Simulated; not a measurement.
# Co2LuSi2, a composed functional: a self-consistent calculation at fixed positions

Program: an electronic-structure code (development build), plane waves with its own PAW datasets. The cell is a known structure type with other elements put in, at an estimated volume. It was generated, and needn't be a real material.

## Input

Lengths are in Å, energies in eV and positions fractional. Keys for the starting density, mixing and convergence are left out.

```yaml
crystal:
  lattice:
    - [0.0, 3.763982, 0.0]
    - [3.763982, 0.0, 0.0]
    - [1.881991, 1.881991, -4.995694]
  atoms:
    - { symbol: Co, position: [0.75, 0.25, 0.5], spin: 3.0 }
    - { symbol: Co, position: [0.25, 0.75, 0.5], spin: -3.0 }
    - { symbol: Lu, position: [0.0, 0.0, 0.0], spin: 0.0 }
    - { symbol: Si, position: [0.375, 0.375, 0.25], spin: 0.0 }
    - { symbol: Si, position: [0.625, 0.625, 0.75], spin: 0.0 }
kpoints:
  mp_grid: { grid: [5, 5, 4], shift: [0, 0, 0] }
magnetization:
  spin_polarized: true
scf:
  occupations: { method: fermi_dirac, width: 0.0142 }
hamiltonian:
  pseudopotentials: { kind: paw }
  xc:
    exchange: pbe
    correlation: pbe
    exx: { coeff: 0.149, omega: 0.314 }
basis:
  ecutwfc: 420
```

## Result

- Free energy: -26257.6841 eV per cell, -5251.5368 eV per atom (its zero depends on the PAW datasets)
- Energy extrapolated to zero smearing: -26257.6833 eV per cell
- Valence electrons: 67
- k-points at the start of the run: 33
- Spin: collinear, with every site's spin moment under 0.01 μB

Electrons near each atom are the smooth valence density's integral over a sphere (radii in Å: Co 1.39, Lu 1.40, Si 1.40). The spheres may overlap, only waves up to 11 Å⁻¹ are summed, and the values aren't ionic charges.

| Atom | Electrons |
|---|---|
| Co 1 | 17.30 |
| Co 2 | 17.30 |
| Lu 3 | 22.98 |
| Si 4 | 3.93 |
| Si 5 | 3.93 |

Long-wave Fourier components of the smooth valence density, as its integral over the cell times exp(-iG·r), in electrons:

| h k l | d, Å | Re | Im |
|---|---|---|---|
| 0 0 1 | 4.996 | -9.02 | 0.00 |
| 0 1 0 | 3.522 | 16.5 | 0.00 |
| 0 1 1 | 3.522 | 16.5 | 0.00 |
| 1 0 0 | 3.522 | 16.5 | 0.00 |
| 1 0 1 | 3.522 | 16.5 | 0.00 |
| 1 1 1 | 2.662 | -6.35 | 0.00 |
| 1 -1 0 | 2.662 | -6.35 | 0.00 |
| 0 0 2 | 2.498 | 36.7 | 0.00 |
| 0 1 2 | 2.494 | 16.0 | 0.00 |
| 0 1 -1 | 2.494 | 16.0 | 0.00 |
| 1 0 2 | 2.494 | 16.0 | 0.00 |
| 1 0 -1 | 2.494 | 16.0 | 0.00 |
| 1 1 0 | 2.349 | 36.2 | 0.00 |
| 1 1 2 | 2.349 | 36.2 | 0.00 |

This state isn't known to be the ground state.
